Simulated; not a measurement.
# Cu2P2, PBE +U: a self-consistent calculation at fixed positions

Program: an electronic-structure code (development build), plane waves with its own PAW datasets. The cell is a known structure type with other elements put in, at an estimated volume. It was generated, and needn't be a real material.

## Input

Lengths are in Å, energies in eV and positions fractional. Keys for the starting density, mixing and convergence are left out.

```yaml
crystal:
  lattice:
    - [4.99032031, 2.49516016, 2.49516016]
    - [2.49516016, 4.99032031, 2.49516016]
    - [2.49516016, 2.49516016, 4.99032031]
  atoms:
    - { symbol: Cu, position: [0.0, 0.0, 0.0], spin: 2.0 }
    - { symbol: Cu, position: [0.5, 0.5, 0.5], spin: 2.0 }
    - { symbol: P, position: [0.25, 0.25, 0.25] }
    - { symbol: P, position: [0.75, 0.75, 0.75] }
kpoints:
  mp_grid: { grid: [6, 6, 6], shift: [0.5, 0.5, 0.5] }
magnetization:
  spin_polarized: true
scf:
  occupations: { method: fermi_dirac }
hamiltonian:
  pseudopotentials: { kind: paw }
  xc: pbe
  hubbard:
    projectors: all-electron-ortho-atomic
    sites: [{ species: Cu, l: d, u_eff: 4.19 }]
basis:
  ecutwfc: 420
```

## Result

- Free energy: -14759.4446 eV per cell, -3689.8612 eV per atom (its zero depends on the PAW datasets)
- Energy extrapolated to zero smearing: -14759.4053 eV per cell
- Valence electrons: 48
- k-points at the start of the run: 28
- Spin: collinear, with every site's spin moment under 0.01 μB

Electrons near each atom are the smooth valence density's integral over a sphere (radii in Å: Cu 1.40, P 1.39). The spheres may overlap, only waves up to 11 Å⁻¹ are summed, and the values aren't ionic charges.

| Atom | Electrons |
|---|---|
| Cu 1 | 18.70 |
| Cu 2 | 18.70 |
| P 3 | 4.35 |
| P 4 | 4.35 |

Long-wave Fourier components of the smooth valence density, as its integral over the cell times exp(-iG·r), in electrons:

| h k l | d, Å | Re | Im |
|---|---|---|---|
| 2 2 2 | 2.881 | 25.5 | 0.00 |
| 0 1 1 | 2.881 | 25.5 | 0.00 |
| 1 0 1 | 2.881 | 25.5 | 0.00 |
| 1 1 0 | 2.881 | 25.5 | 0.00 |
| 1 1 2 | 2.495 | 28.4 | 0.00 |
| 1 2 1 | 2.495 | 28.4 | 0.00 |
| 2 1 1 | 2.495 | 28.4 | 0.00 |
| 2 3 3 | 1.764 | 20.5 | 0.00 |
| 3 2 3 | 1.764 | 20.5 | 0.00 |
| 3 3 2 | 1.764 | 20.5 | 0.00 |
| 0 1 -1 | 1.764 | 20.5 | 0.00 |
| 1 0 -1 | 1.764 | 20.5 | 0.00 |
| 1 -1 0 | 1.764 | 20.5 | 0.00 |
| 3 3 4 | 1.505 | 17.6 | 0.00 |

This state isn't known to be the ground state.
